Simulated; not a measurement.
# Dy8K2, r2SCAN: a self-consistent calculation at fixed positions

Program: an electronic-structure code (development build), plane waves with its own PAW datasets. The cell is a known structure type with other elements put in, at an estimated volume. It was generated, and needn't be a real material.

## Input

Lengths are in Å, energies in eV and positions fractional. Keys for the starting density, mixing and convergence are left out.

```yaml
crystal:
  lattice:
    - [0.0, 5.218222, 0.0]
    - [6.050056, -2.609111, 0.0]
    - [-1.611388, 2.609111, -9.100614]
  atoms:
    - { symbol: Dy, position: [0.40451, 0.25814, 0.44912] }
    - { symbol: Dy, position: [0.59549, 0.74186, 0.55088] }
    - { symbol: Dy, position: [0.15147, 0.26137, 0.95843] }
    - { symbol: Dy, position: [0.84853, 0.73863, 0.04157] }
    - { symbol: Dy, position: [0.12513, 0.92911, 0.67885] }
    - { symbol: Dy, position: [0.87487, 0.07089, 0.32115] }
    - { symbol: Dy, position: [0.55169, 0.21847, 0.11509] }
    - { symbol: Dy, position: [0.44831, 0.78153, 0.88491] }
    - { symbol: K, position: [0.18161, 0.65051, 0.28729] }
    - { symbol: K, position: [0.81839, 0.34949, 0.71271] }
kpoints:
  mp_grid: { grid: [4, 3, 2], shift: [0.0, 0.5, 0.0] }
magnetization:
  spin_polarized: false
scf:
  occupations: { method: fermi_dirac, width: 0.0643 }
  lower_state_search: standard
hamiltonian:
  pseudopotentials: { kind: paw }
  xc: r2scan
basis:
  ecutwfc: 500
```

## Result

- Free energy: -87984.0414 eV per cell, -8798.4041 eV per atom (its zero depends on the PAW datasets)
- Energy extrapolated to zero smearing: -87983.4855 eV per cell
- Valence electrons: 178
- k-points at the start of the run: 14
- Spin: not polarised

Electrons near each atom are the smooth valence density's integral over a sphere (radii in Å: Dy 1.40, K 1.40). The spheres may overlap, only waves up to 11 Å⁻¹ are summed, and the values aren't ionic charges.

| Atom | Electrons |
|---|---|
| Dy 1 | 18.07 |
| Dy 2 | 18.07 |
| Dy 3 | 18.00 |
| Dy 4 | 18.00 |
| Dy 5 | 18.04 |
| Dy 6 | 18.04 |
| Dy 7 | 18.03 |
| Dy 8 | 18.03 |
| K 9 | 7.97 |
| K 10 | 7.97 |

Long-wave Fourier components of the smooth valence density, as its integral over the cell times exp(-iG·r), in electrons:

| h k l | d, Å | Re | Im |
|---|---|---|---|
| 0 0 1 | 9.101 | 8.73 | 0.00 |
| 0 1 0 | 5.957 | 25.3 | 0.00 |
| 0 1 -1 | 5.438 | 18.8 | 0.00 |
| 1 0 0 | 4.705 | -9.99 | 0.00 |
| 1 -1 1 | 4.705 | -10.0 | 0.00 |
| 0 1 1 | 4.628 | -30.9 | 0.00 |
| 0 0 2 | 4.550 | 25.1 | 0.00 |
| 1 0 1 | 4.546 | 25.2 | 0.00 |
| 1 -1 0 | 4.546 | 25.2 | 0.00 |
| 0 1 -2 | 3.965 | -21.7 | 0.00 |
| 1 0 -1 | 3.889 | -6.59 | 0.00 |
| 1 -1 2 | 3.889 | -6.60 | 0.00 |
| 1 0 2 | 3.633 | -5.45 | 0.00 |
| 1 -1 -1 | 3.633 | -5.42 | 0.00 |

This state isn't known to be the ground state.
